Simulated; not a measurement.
# Sn2Ca6H4, r2SCAN: a self-consistent calculation at fixed positions

Program: an electronic-structure code (development build), plane waves with its own PAW datasets. The cell is disordered. It was generated, and needn't be a real material.

## Input

Lengths are in Å, energies in eV and positions fractional. Keys for the starting density, mixing and convergence are left out.

```yaml
crystal:
  lattice:
    - [6.947815, 0.237747, -0.993048]
    - [-0.821508, 5.593166, -0.483752]
    - [0.052868, 0.271401, 7.709531]
  atoms:
    - { symbol: Sn, position: [0.500431, 0.190458, 0.294803] }
    - { symbol: Sn, position: [0.142495, 0.481588, 0.687263] }
    - { symbol: Ca, position: [0.583437, 0.325674, 0.760245] }
    - { symbol: Ca, position: [0.128884, 0.999846, 0.449322] }
    - { symbol: Ca, position: [0.677879, 0.712635, 0.37442] }
    - { symbol: Ca, position: [0.100036, 0.476154, 0.163554] }
    - { symbol: Ca, position: [0.960882, 0.959104, 0.848432] }
    - { symbol: Ca, position: [0.438576, 0.821532, 0.963479] }
    - { symbol: H, position: [0.209249, 0.056706, 0.112216] }
    - { symbol: H, position: [0.916432, 0.519301, 0.86802] }
    - { symbol: H, position: [0.887148, 0.216083, 0.588063] }
    - { symbol: H, position: [0.681327, 0.18536, 0.076908] }
kpoints:
  mp_grid: { grid: [3, 3, 3], shift: [0.0, 0.5, 0.0] }
magnetization:
  spin_polarized: false
scf:
  occupations: { method: gaussian, width: 0.1881 }
  lower_state_search: "off"
hamiltonian:
  pseudopotentials: { kind: paw }
  xc: r2scan
basis:
  ecutwfc: 500
```

## Result

- Free energy: -23071.3539 eV per cell, -1922.6128 eV per atom (its zero depends on the PAW datasets)
- Energy extrapolated to zero smearing: -23071.2874 eV per cell
- Valence electrons: 92
- k-points at the start of the run: 14
- Spin: not polarised

Electrons near each atom are the smooth valence density's integral over a sphere (radii in Å: Sn 1.40, Ca 1.40, H 0.66). The spheres may overlap, only waves up to 11 Å⁻¹ are summed, and the values aren't ionic charges.

| Atom | Electrons |
|---|---|
| Sn 1 | 12.27 |
| Sn 2 | 12.22 |
| Ca 3 | 8.35 |
| Ca 4 | 8.41 |
| Ca 5 | 8.37 |
| Ca 6 | 8.33 |
| Ca 7 | 8.37 |
| Ca 8 | 8.42 |
| H 9 | 0.60 |
| H 10 | 0.61 |
| H 11 | 0.58 |
| H 12 | 0.57 |

Long-wave Fourier components of the smooth valence density, as its integral over the cell times exp(-iG·r), in electrons:

| h k l | d, Å | Re | Im |
|---|---|---|---|
| 0 0 1 | 7.629 | -2.79 | 1.12 |
| 1 0 0 | 6.921 | -1.30 | -9.02 |
| 0 1 0 | 5.635 | -1.01 | -5.43 |
| 1 0 -1 | 5.523 | -4.36 | -12.1 |
| 1 0 1 | 4.804 | -0.21 | 11.3 |
| 0 1 -1 | 4.681 | 1.91 | 11.5 |
| 1 -1 0 | 4.615 | -2.68 | -2.49 |
| 0 1 1 | 4.397 | -0.45 | -1.96 |
| 1 1 0 | 4.159 | -5.98 | 9.92 |
| 1 -1 -1 | 4.019 | -1.83 | 7.84 |
| 1 -1 1 | 3.882 | -17.8 | 7.62 |
| 1 1 -1 | 3.873 | 6.46 | -14.5 |
| 0 0 2 | 3.815 | -14.8 | 11.6 |
| 1 0 -2 | 3.557 | 15.7 | 9.00 |

This state isn't known to be the ground state.
